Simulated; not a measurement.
# Cl6K2Mn, PBE: a self-consistent calculation at fixed positions

Program: an electronic-structure code (development build), plane waves with its own PAW datasets. The cell is strained, with displaced atoms. It was generated, and needn't be a real material. It carries a charge of +1 e.

## Input

Lengths are in Å, energies in eV and positions fractional. Keys for the starting density, mixing and convergence are left out.

```yaml
crystal:
  lattice:
    - [-0.022771, 4.917657, 4.97933]
    - [4.891429, -0.00129, 4.957849]
    - [4.910661, 4.915407, -0.020521]
  atoms:
    - { symbol: Cl, position: [0.77078, 0.237679, 0.248797] }
    - { symbol: Cl, position: [0.234943, 0.76942, 0.245007] }
    - { symbol: Cl, position: [0.234217, 0.786643, 0.75205] }
    - { symbol: Cl, position: [0.736242, 0.284868, 0.736523] }
    - { symbol: Cl, position: [0.262749, 0.192851, 0.76629] }
    - { symbol: Cl, position: [0.75243, 0.745932, 0.258221] }
    - { symbol: K, position: [0.226456, 0.24738, 0.218761] }
    - { symbol: K, position: [0.788242, 0.699817, 0.747704] }
    - { symbol: Mn, position: [0.990829, 0.009202, 0.974543] }
kpoints:
  mp_grid: { grid: [3, 3, 3], shift: [0.0, 0.0, 0.5] }
magnetization:
  spin_polarized: false
scf:
  occupations: { method: fermi_dirac }
  lower_state_search: "off"
hamiltonian:
  pseudopotentials: { kind: paw }
  xc: pbe
total_charge: 1
basis:
  ecutwfc: 420
```

## Result

- Free energy: -13463.8867 eV per cell, -1495.9874 eV per atom (its zero depends on the PAW datasets)
- Energy extrapolated to zero smearing: -13463.6632 eV per cell
- Valence electrons: 74
- k-points at the start of the run: 14
- Spin: not polarised

Electrons near each atom are the smooth valence density's integral over a sphere (radii in Å: Cl 1.28, K 1.40, Mn 1.40). The spheres may overlap, only waves up to 11 Å⁻¹ are summed, and the values aren't ionic charges.

| Atom | Electrons |
|---|---|
| Cl 1 | 6.05 |
| Cl 2 | 6.04 |
| Cl 3 | 6.12 |
| Cl 4 | 6.06 |
| Cl 5 | 6.10 |
| Cl 6 | 6.04 |
| K 7 | 7.79 |
| K 8 | 7.78 |
| Mn 9 | 14.28 |

Long-wave Fourier components of the smooth valence density, as the integral over the cell of the density times exp(-iG·r), in electrons:

| h k l | d, Å | Re | Im |
|---|---|---|---|
| 1 0 0 | 5.717 | 17.0 | 0.67 |
| 0 0 1 | 5.714 | 14.4 | 2.06 |
| 0 1 0 | 5.684 | 14.1 | -0.81 |
| 1 1 1 | 5.682 | 13.2 | 1.58 |
| 1 1 0 | 4.979 | 9.86 | -5.09 |
| 1 0 1 | 4.917 | 9.79 | -1.19 |
| 0 1 1 | 4.912 | 10.0 | -1.55 |
| 1 0 -1 | 3.512 | 13.9 | -2.76 |
| 2 1 1 | 3.499 | 12.9 | 2.67 |
| 0 1 -1 | 3.498 | 14.0 | -2.64 |
| 1 2 1 | 3.482 | 13.8 | 3.23 |
| 1 -1 0 | 3.477 | 13.2 | -5.55 |
| 1 1 2 | 3.474 | 12.6 | 7.54 |
| 2 1 0 | 3.002 | 8.03 | 0.25 |

This state isn't known to be the ground state. Spin polarisation was switched off, and a magnetic state may lie much lower.
